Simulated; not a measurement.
# Cs2Se6Y2OZn, a composed functional: a self-consistent calculation at fixed positions

Program: an electronic-structure code (development build), plane waves with its own PAW datasets. The cell is a crystal's, with a point defect. It was generated, and needn't be a real material.

## Input

Lengths are in Å, energies in eV and positions fractional. Keys for the starting density, mixing and convergence are left out.

```yaml
crystal:
  lattice:
    - [4.153542, -0.110845, -0.06071]
    - [2.288436, -7.910364, -0.003843]
    - [0.160223, 0.036642, -11.108535]
  atoms:
    - { symbol: Cs, position: [0.719757, 0.517434, 0.762021] }
    - { symbol: Cs, position: [0.263056, 0.510937, 0.252617] }
    - { symbol: Se, position: [0.395345, 0.249299, 0.939761] }
    - { symbol: Se, position: [0.655203, 0.75071, 0.432769] }
    - { symbol: Se, position: [0.5934, 0.767755, 0.062012] }
    - { symbol: Se, position: [0.468009, 0.241562, 0.555674] }
    - { symbol: "Y", position: [0.025643, 0.018983, 0.998584] }
    - { symbol: "Y", position: [0.037198, 0.9769, 0.527459] }
    - { symbol: Se, position: [0.08712, 0.838291, 0.766076] }
    - { symbol: Se, position: [0.950862, 0.108811, 0.271536] }
    - { symbol: O, position: [0.508989, 0.089419, 0.75606] }
    - { symbol: Zn, position: [0.619839, 0.890312, 0.254551] }
kpoints:
  mp_grid: { grid: [5, 3, 2], shift: [0.5, 0.0, 0.0] }
magnetization:
  spin_polarized: false
scf:
  occupations: { method: fermi_dirac }
  lower_state_search: "off"
hamiltonian:
  pseudopotentials: { kind: paw }
  xc:
    exchange: { pbe: { weight: 1.0, kappa: 1.061, mu: 0.1195 } }
    correlation: pbe
basis:
  ecutwfc: 420
```

## Result

- Free energy: -55059.7316 eV per cell, -4588.3110 eV per atom (its zero depends on the PAW datasets)
- Energy extrapolated to zero smearing: -55059.6672 eV per cell
- Valence electrons: 154
- k-points at the start of the run: 16
- Spin: not polarised

Electrons near each atom are the smooth valence density's integral over a sphere (radii in Å: Cs 1.40, Se 1.40, Y 1.40, O 0.95, Zn 1.40). The spheres may overlap, only waves up to 11 Å⁻¹ are summed, and the values aren't ionic charges.

| Atom | Electrons |
|---|---|
| Cs 1 | 6.71 |
| Cs 2 | 6.69 |
| Se 3 | 14.91 |
| Se 4 | 15.14 |
| Se 5 | 15.07 |
| Se 6 | 14.84 |
| Y 7 | 8.76 |
| Y 8 | 8.76 |
| Se 9 | 14.90 |
| Se 10 | 14.97 |
| O 11 | 5.22 |
| Zn 12 | 11.38 |

Long-wave Fourier components of the smooth valence density, as its integral over the cell times exp(-iG·r), in electrons:

| h k l | d, Å | Re | Im |
|---|---|---|---|
| 0 0 1 | 11.105 | 0.02 | -5.04 |
| 0 1 0 | 7.846 | 39.8 | 8.94 |
| 0 1 -1 | 6.432 | -10.1 | 6.15 |
| 0 1 1 | 6.385 | 9.58 | -5.75 |
| 0 0 2 | 5.552 | 0.81 | 7.39 |
| 0 1 -2 | 4.549 | -2.43 | -9.05 |
| 0 1 2 | 4.516 | -2.47 | -8.61 |
| 1 1 0 | 4.064 | -5.79 | 7.47 |
| 1 0 0 | 3.958 | -17.1 | 8.70 |
| 0 2 0 | 3.923 | -27.3 | 3.88 |
| 1 1 1 | 3.850 | -20.4 | 4.14 |
| 1 1 -1 | 3.784 | 15.1 | -14.2 |
| 1 0 1 | 3.764 | 17.0 | -7.74 |
| 0 2 -1 | 3.708 | 7.56 | 8.07 |

This state isn't known to be the ground state.
